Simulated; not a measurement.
# S4In2, LDA: a self-consistent calculation at fixed positions

Program: an electronic-structure code (development build), plane waves with its own PAW datasets. The cell is a known structure type with other elements put in, then strained and with its atoms displaced. It was generated, and needn't be a real material.

## Input

Lengths are in Å, energies in eV and positions fractional. Keys for the starting density, mixing and convergence are left out.

```yaml
crystal:
  lattice:
    - [3.875958, 0.032722, 0.140122]
    - [0.032722, 3.8414, 0.115251]
    - [0.27979, 0.23013, 8.159932]
  atoms:
    - { symbol: S, position: [0.999273, 0.980222, 0.994763] }
    - { symbol: S, position: [0.415081, 0.428271, 0.959671] }
    - { symbol: In, position: [0.016519, 0.523779, 0.269041] }
    - { symbol: In, position: [0.519949, 0.931518, 0.732141] }
    - { symbol: S, position: [0.058515, 0.526977, 0.600937] }
    - { symbol: S, position: [0.596033, 0.027516, 0.353311] }
kpoints:
  mp_grid: { grid: [5, 5, 3], shift: [0.5, 0.5, 0.5] }
magnetization:
  spin_polarized: false
scf:
  occupations: { method: fermi_dirac }
  lower_state_search: "off"
hamiltonian:
  pseudopotentials: { kind: paw }
  xc: lda
basis:
  ecutwfc: 420
```

## Result

- Free energy: -14392.4795 eV per cell, -2398.7466 eV per atom (its zero depends on the PAW datasets)
- Energy extrapolated to zero smearing: -14392.4367 eV per cell
- Valence electrons: 50
- k-points at the start of the run: 38
- Spin: not polarised

Electrons near each atom are the smooth valence density's integral over a sphere (radii in Å: S 1.32, In 1.40). The spheres may overlap, only waves up to 11 Å⁻¹ are summed, and the values aren't ionic charges.

| Atom | Electrons |
|---|---|
| S 1 | 5.15 |
| S 2 | 5.18 |
| In 3 | 11.36 |
| In 4 | 11.34 |
| S 5 | 5.15 |
| S 6 | 5.20 |

Long-wave Fourier components of the smooth valence density, as its integral over the cell times exp(-iG·r), in electrons:

| h k l | d, Å | Re | Im |
|---|---|---|---|
| 0 0 1 | 8.134 | 0.14 | 0.43 |
| 0 0 2 | 4.067 | -11.0 | 2.21 |
| 1 0 0 | 3.869 | 0.93 | -0.81 |
| 0 1 0 | 3.836 | -0.34 | 3.96 |
| 1 0 1 | 3.592 | 0.35 | -15.3 |
| 0 1 1 | 3.549 | -1.56 | 9.24 |
| 1 0 -1 | 3.403 | -1.03 | 11.4 |
| 0 1 -1 | 3.396 | 3.79 | -12.2 |
| 1 0 2 | 2.906 | 0.58 | -3.46 |
| 0 1 2 | 2.874 | 1.36 | -3.81 |
| 1 1 0 | 2.743 | -13.3 | 4.45 |
| 0 1 -2 | 2.714 | -1.80 | -4.38 |
| 0 0 3 | 2.711 | 10.8 | 2.81 |
| 1 0 -2 | 2.710 | 2.65 | -0.44 |

This state isn't known to be the ground state.
